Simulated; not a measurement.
# Ba2VBrO2, r2SCAN with spin-orbit coupling: a self-consistent calculation at fixed positions

Program: an electronic-structure code (development build), plane waves with its own PAW datasets. The cell is a known structure type with other elements put in, at an estimated volume. It was generated, and needn't be a real material.

## Input

Lengths are in Å, energies in eV and positions fractional. Keys for the starting density, mixing and convergence are left out.

```yaml
crystal:
  lattice:
    - [4.279876, 0.0, 0.0]
    - [-2.139938, 3.706487, 0.0]
    - [-2.139938, 1.235496, 9.803086]
  atoms:
    - { symbol: Ba, position: [0.7475, 0.2525, 0.2425] }
    - { symbol: Ba, position: [0.2525, 0.7475, 0.7575] }
    - { symbol: V, position: [0.5, 0.5, 0.5], spin: 2, spin_axis: [0.92875, 0.12397, -0.34936] }
    - { symbol: Br, position: [0.0, 0.0, 0.0] }
    - { symbol: O, position: [0.439, 0.561, 0.317] }
    - { symbol: O, position: [0.561, 0.439, 0.683] }
kpoints:
  mp_grid: { grid: [5, 5, 2], shift: [0.0, 0.0, 0.5] }
magnetization:
  noncollinear: true
  spin_orbit: true
scf:
  occupations: { method: fermi_dirac }
hamiltonian:
  pseudopotentials: { kind: paw_fr }
  xc: r2scan
basis:
  ecutwfc: 500
```

## Result

- Free energy: -18753.4295 eV per cell, -3125.5716 eV per atom (its zero depends on the PAW datasets)
- Energy extrapolated to zero smearing: -18753.4169 eV per cell
- Valence electrons: 52
- k-points at the start of the run: 25
- Spin: spinor wavefunctions
- Total spin moment of the cell: about (1.9, 0.2, -0.7) μB

Electrons near each atom are the smooth valence density's integral over a sphere (radii in Å: Ba 1.40, V 1.40, Br 1.40, O 0.95). The spheres may overlap, only waves up to 11 Å⁻¹ are summed, and the values aren't ionic charges. The spin moments are the program's own, under a smooth weight round each atom that overlaps its neighbours', so an atom can show some of a neighbour's spin and they needn't add up to the total.

| Atom | Electrons | Spin moment (x, y, z), μB |
|---|---|---|
| Ba 1 | 7.40 | 0.00, 0.00, 0.00 |
| Ba 2 | 7.40 | 0.00, 0.00, 0.00 |
| V 3 | 12.79 | 1.59, 0.21, -0.60 |
| Br 4 | 6.15 | 0.00, 0.00, 0.00 |
| O 5 | 5.76 | 0.05, 0.01, -0.02 |
| O 6 | 5.76 | 0.05, 0.01, -0.02 |

Long-wave Fourier components of the smooth valence density, as its integral over the cell times exp(-iG·r), in electrons:

| h k l | d, Å | Re | Im |
|---|---|---|---|
| 0 0 1 | 9.803 | -9.95 | 0.00 |
| 0 0 2 | 4.902 | -4.01 | 0.00 |
| 0 1 0 | 3.677 | -15.0 | 0.00 |
| 1 0 0 | 3.677 | -15.0 | 0.00 |
| 1 -1 -1 | 3.677 | -15.0 | 0.00 |
| 0 1 1 | 3.594 | 11.1 | 0.00 |
| 1 0 -1 | 3.594 | 11.1 | 0.00 |
| 1 -1 0 | 3.594 | 11.1 | 0.00 |
| 0 1 -1 | 3.310 | 20.7 | 0.00 |
| 1 0 1 | 3.310 | 20.7 | 0.00 |
| 1 -1 -2 | 3.310 | 20.7 | 0.00 |
| 0 0 3 | 3.268 | 2.41 | 0.00 |
| 0 1 2 | 3.136 | -2.68 | 0.00 |
| 1 0 -2 | 3.136 | -2.68 | 0.00 |

This state isn't known to be the ground state.
